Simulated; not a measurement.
# KCd4P3, a composed functional: a self-consistent calculation at fixed positions

Program: an electronic-structure code (development build), plane waves with its own PAW datasets. The cell matches entry 4326069 of the Crystallography Open Database, at 1.001 times its volume per atom.

## Input

Lengths are in Å, energies in eV and positions fractional. Keys for the starting density, mixing and convergence are left out.

```yaml
crystal:
  lattice:
    - [4.355253, 0.0, 0.0]
    - [-2.177627, 3.771765, 0.0]
    - [-2.177627, 1.257255, 11.79869]
  atoms:
    - { symbol: K, position: [0.5, 0.5, 0.5] }
    - { symbol: Cd, position: [0.09027, 0.90973, 0.27081] }
    - { symbol: Cd, position: [0.90973, 0.09027, 0.72919] }
    - { symbol: Cd, position: [0.30177, 0.69823, 0.90531] }
    - { symbol: Cd, position: [0.69823, 0.30177, 0.09469] }
    - { symbol: P, position: [0.22904, 0.77096, 0.68712] }
    - { symbol: P, position: [0.77096, 0.22904, 0.31288] }
    - { symbol: P, position: [0.0, 0.0, 0.0] }
kpoints:
  mp_grid: { grid: [5, 5, 2], shift: [0.5, 0.5, 0.0] }
magnetization:
  spin_polarized: false
scf:
  occupations: { method: fermi_dirac }
  lower_state_search: "off"
hamiltonian:
  pseudopotentials: { kind: paw }
  xc: { exchange: r2scan, correlation: pbe }
basis:
  ecutwfc: 500
```

## Result

- Free energy: -36894.3025 eV per cell, -4611.7878 eV per atom (its zero depends on the PAW datasets)
- Energy extrapolated to zero smearing: -36894.3023 eV per cell
- Valence electrons: 104
- k-points at the start of the run: 18
- Spin: not polarised

Electrons near each atom are the smooth valence density's integral over a sphere (radii in Å: K 1.40, Cd 1.40, P 1.39). The spheres may overlap, only waves up to 11 Å⁻¹ are summed, and the values aren't ionic charges.

| Atom | Electrons |
|---|---|
| K 1 | 7.85 |
| Cd 2 | 18.78 |
| Cd 3 | 18.78 |
| Cd 4 | 18.69 |
| Cd 5 | 18.69 |
| P 6 | 4.58 |
| P 7 | 4.58 |
| P 8 | 4.48 |

Long-wave Fourier components of the smooth valence density, as its integral over the cell times exp(-iG·r), in electrons:

| h k l | d, Å | Re | Im |
|---|---|---|---|
| 0 0 1 | 11.799 | 19.6 | 0.00 |
| 0 0 2 | 5.899 | -15.4 | 0.00 |
| 0 0 3 | 3.933 | 7.44 | 0.00 |
| 0 1 0 | 3.751 | 13.4 | 0.00 |
| 1 0 0 | 3.751 | 13.4 | 0.00 |
| 1 -1 -1 | 3.751 | 13.4 | 0.00 |
| 0 1 1 | 3.689 | -7.84 | 0.00 |
| 1 -1 0 | 3.689 | -7.84 | 0.00 |
| 1 0 -1 | 3.689 | -7.84 | 0.00 |
| 1 0 1 | 3.470 | 1.26 | 0.00 |
| 0 1 -1 | 3.470 | 1.26 | 0.00 |
| 1 -1 -2 | 3.470 | 1.26 | 0.00 |
| 1 0 -2 | 3.329 | -56.5 | 0.00 |
| 1 -1 1 | 3.329 | -56.5 | 0.00 |

This state isn't known to be the ground state.
